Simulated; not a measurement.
# Gd2Re2O8, a composed functional: a self-consistent calculation at fixed positions

Program: an electronic-structure code (development build), plane waves with its own PAW datasets. The cell is a known structure type with other elements put in, at an estimated volume. It was generated, and needn't be a real material.

## Input

Lengths are in Å, energies in eV and positions fractional. Keys for the starting density, mixing and convergence are left out.

```yaml
crystal:
  lattice:
    - [-3.63322, 3.63322, 3.184868]
    - [3.63322, -3.63322, 3.184868]
    - [3.63322, 3.63322, -3.184868]
  atoms:
    - { symbol: Gd, position: [0.0, 0.0, 0.0] }
    - { symbol: Gd, position: [0.75, 0.25, 0.5] }
    - { symbol: Re, position: [0.5, 0.5, 0.0] }
    - { symbol: Re, position: [0.25, 0.75, 0.5] }
    - { symbol: O, position: [0.514, 0.332, 0.182] }
    - { symbol: O, position: [0.082, 0.4, 0.318] }
    - { symbol: O, position: [0.15, 0.332, 0.818] }
    - { symbol: O, position: [0.082, 0.764, 0.682] }
    - { symbol: O, position: [0.236, 0.918, 0.318] }
    - { symbol: O, position: [0.668, 0.486, 0.818] }
    - { symbol: O, position: [0.6, 0.918, 0.682] }
    - { symbol: O, position: [0.668, 0.85, 0.182] }
kpoints:
  mp_grid: { grid: [4, 4, 4], shift: [0.5, 0.5, 0.5] }
magnetization:
  spin_polarized: false
scf:
  occupations: { method: fermi_dirac, width: 0.0249 }
  lower_state_search: "off"
hamiltonian:
  pseudopotentials: { kind: paw }
  xc:
    exchange: { pbe: { weight: 1.0, kappa: 0.702, mu: 0.111 } }
    correlation: { pbe: { weight: 1.0, beta: 0.0604 } }
basis:
  ecutwfc: 420
```

## Result

- Free energy: -44274.6176 eV per cell, -3689.5515 eV per atom (its zero depends on the PAW datasets)
- Energy extrapolated to zero smearing: -44274.4986 eV per cell
- Valence electrons: 114
- k-points at the start of the run: 11
- Spin: not polarised

Electrons near each atom are the smooth valence density's integral over a sphere (radii in Å: Gd 1.40, Re 1.40, O 0.95). The spheres may overlap, only waves up to 11 Å⁻¹ are summed, and the values aren't ionic charges.

| Atom | Electrons |
|---|---|
| Gd 1 | 15.99 |
| Gd 2 | 15.99 |
| Re 3 | 16.33 |
| Re 4 | 16.33 |
| O 5 | 5.86 |
| O 6 | 5.86 |
| O 7 | 5.86 |
| O 8 | 5.86 |
| O 9 | 5.86 |
| O 10 | 5.86 |
| O 11 | 5.86 |
| O 12 | 5.86 |

Long-wave Fourier components of the smooth valence density, as its integral over the cell times exp(-iG·r), in electrons:

| h k l | d, Å | Re | Im |
|---|---|---|---|
| 0 1 0 | 4.790 | 0.81 | -0.81 |
| 0 1 -1 | 4.790 | 0.81 | 0.81 |
| 1 0 0 | 4.790 | 0.81 | 0.81 |
| 1 0 -1 | 4.790 | 0.81 | -0.81 |
| 1 -1 1 | 3.633 | 50.2 | 0.00 |
| 1 -1 -1 | 3.633 | 50.2 | 0.00 |
| 0 1 1 | 2.895 | -4.61 | -4.61 |
| 0 1 -2 | 2.895 | -4.61 | 4.61 |
| 1 0 1 | 2.895 | -4.61 | 4.61 |
| 1 0 -2 | 2.895 | -4.61 | -4.61 |
| 1 -2 0 | 2.895 | -4.61 | 4.61 |
| 1 -2 1 | 2.895 | -4.61 | -4.61 |
| 2 -1 0 | 2.895 | -4.61 | 4.61 |
| 2 -1 -1 | 2.895 | -4.61 | -4.61 |

This state isn't known to be the ground state.
